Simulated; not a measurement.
# Be2Li2P2, BLYP: a self-consistent calculation at fixed positions

Program: an electronic-structure code (development build), plane waves with its own PAW datasets. The cell is strained, with displaced atoms. It was generated, and needn't be a real material.

## Input

Lengths are in Å, energies in eV and positions fractional. Keys for the starting density, mixing and convergence are left out.

```yaml
crystal:
  lattice:
    - [3.670854, 0.016767, -0.000213]
    - [0.016767, 3.565566, -0.011424]
    - [-0.000356, -0.019052, 6.055313]
  atoms:
    - { symbol: Be, position: [0.944958, 0.04957, 0.982235] }
    - { symbol: Be, position: [0.540251, 0.529001, 0.016759] }
    - { symbol: Li, position: [0.547681, 0.044782, 0.656725] }
    - { symbol: Li, position: [0.02456, 0.531237, 0.35768] }
    - { symbol: P, position: [0.464029, 0.035683, 0.234627] }
    - { symbol: P, position: [0.928298, 0.484062, 0.807023] }
kpoints:
  mp_grid: { grid: [5, 5, 3], shift: [0.0, 0.5, 0.0] }
magnetization:
  spin_polarized: false
scf:
  occupations: { method: cold, width: 0.0272 }
  lower_state_search: "off"
hamiltonian:
  pseudopotentials: { kind: paw }
  xc: blyp
basis:
  ecutwfc: 420
```

## Result

- Free energy: -2118.0210 eV per cell, -353.0035 eV per atom (its zero depends on the PAW datasets)
- Energy extrapolated to zero smearing: -2118.0210 eV per cell
- Valence electrons: 20
- k-points at the start of the run: 38
- Spin: not polarised

Electrons near each atom are the smooth valence density's integral over a sphere (radii in Å: Be 1.31, Li 1.40, P 1.39). The spheres may overlap, only waves up to 11 Å⁻¹ are summed, and the values aren't ionic charges.

| Atom | Electrons |
|---|---|
| Be 1 | 2.42 |
| Be 2 | 2.42 |
| Li 3 | 2.88 |
| Li 4 | 2.74 |
| P 5 | 4.73 |
| P 6 | 5.06 |

Long-wave Fourier components of the smooth valence density, as the integral over the cell of the density times exp(-iG·r), in electrons:

| h k l | d, Å | Re | Im |
|---|---|---|---|
| 0 0 1 | 6.055 | 1.74 | -0.12 |
| 1 0 0 | 3.671 | -0.16 | 1.48 |
| 0 1 0 | 3.565 | -0.16 | -1.17 |
| 1 0 -1 | 3.139 | 2.40 | -0.40 |
| 1 0 1 | 3.139 | -1.81 | 1.54 |
| 0 1 -1 | 3.081 | -0.94 | 0.62 |
| 0 1 1 | 3.064 | 0.14 | -0.90 |
| 0 0 2 | 3.028 | -3.32 | 1.04 |
| 1 1 0 | 2.570 | -4.60 | 0.63 |
| 1 -1 0 | 2.546 | -5.01 | -0.80 |
| 1 1 -1 | 2.369 | 1.65 | -1.44 |
| 1 1 1 | 2.361 | 2.01 | -0.92 |
| 1 -1 1 | 2.351 | 1.78 | -0.11 |
| 1 -1 -1 | 2.343 | 2.13 | 0.12 |

This state isn't known to be the ground state.
